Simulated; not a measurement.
# Pt3Sm3In3, PBE: a self-consistent calculation at fixed positions

Program: an electronic-structure code (development build), plane waves with its own PAW datasets. The cell is a known structure type with other elements put in, then strained and with its atoms displaced. It was generated, and needn't be a real material.

## Input

Lengths are in Å, energies in eV and positions fractional. Keys for the starting density, mixing and convergence are left out.

```yaml
crystal:
  lattice:
    - [7.768276, -0.20764, -0.243301]
    - [-4.06396, 6.626272, -0.023089]
    - [-0.121827, -0.083687, 3.778355]
  atoms:
    - { symbol: Pt, position: [0.312483, 0.635531, 0.003575] }
    - { symbol: Pt, position: [0.629011, 0.297344, 0.939655] }
    - { symbol: Sm, position: [0.625125, 0.983297, 0.500221] }
    - { symbol: Sm, position: [0.420703, 0.40637, 0.473976] }
    - { symbol: Sm, position: [0.996695, 0.55288, 0.488324] }
    - { symbol: Pt, position: [0.006719, 0.987763, 0.541559] }
    - { symbol: In, position: [0.254882, 0.971683, 0.989298] }
    - { symbol: In, position: [0.746997, 0.731748, 0.034309] }
    - { symbol: In, position: [0.989531, 0.290243, 0.925113] }
kpoints:
  mp_grid: { grid: [3, 3, 5], shift: [0.5, 0.5, 0.0] }
magnetization:
  spin_polarized: false
scf:
  occupations: { method: fermi_dirac }
  lower_state_search: "off"
hamiltonian:
  pseudopotentials: { kind: paw }
  xc: pbe
basis:
  ecutwfc: 420
```

## Result

- Free energy: -79088.4374 eV per cell, -8787.6042 eV per atom (its zero depends on the PAW datasets)
- Energy extrapolated to zero smearing: -79087.3237 eV per cell
- Valence electrons: 141
- k-points at the start of the run: 23
- Spin: not polarised

Electrons near each atom are the smooth valence density's integral over a sphere (radii in Å: Pt 1.40, Sm 1.40, In 1.40). The spheres may overlap, only waves up to 11 Å⁻¹ are summed, and the values aren't ionic charges.

| Atom | Electrons |
|---|---|
| Pt 1 | 17.16 |
| Pt 2 | 17.10 |
| Sm 3 | 13.81 |
| Sm 4 | 13.82 |
| Sm 5 | 13.93 |
| Pt 6 | 17.10 |
| In 7 | 11.67 |
| In 8 | 11.68 |
| In 9 | 11.90 |

Long-wave Fourier components of the smooth valence density, as its integral over the cell times exp(-iG·r), in electrons:

| h k l | d, Å | Re | Im |
|---|---|---|---|
| 1 -1 0 | 6.829 | -1.51 | 1.80 |
| 0 1 0 | 6.510 | -2.97 | -1.46 |
| 1 0 0 | 6.498 | 1.62 | 0.31 |
| 1 -2 0 | 3.881 | 19.8 | -8.74 |
| 2 -1 0 | 3.874 | 6.40 | 3.04 |
| 0 0 1 | 3.770 | 6.94 | 8.24 |
| 1 1 0 | 3.698 | 14.2 | 10.5 |
| 2 -2 0 | 3.415 | 6.94 | -10.3 |
| 1 0 -1 | 3.377 | -9.42 | -9.32 |
| 1 -1 -1 | 3.347 | -13.5 | 0.20 |
| 0 1 -1 | 3.331 | -18.8 | -2.75 |
| 1 -1 1 | 3.255 | -11.5 | -5.57 |
| 0 2 0 | 3.255 | 13.1 | 6.48 |
| 2 0 0 | 3.249 | 9.06 | -4.28 |

This state isn't known to be the ground state.
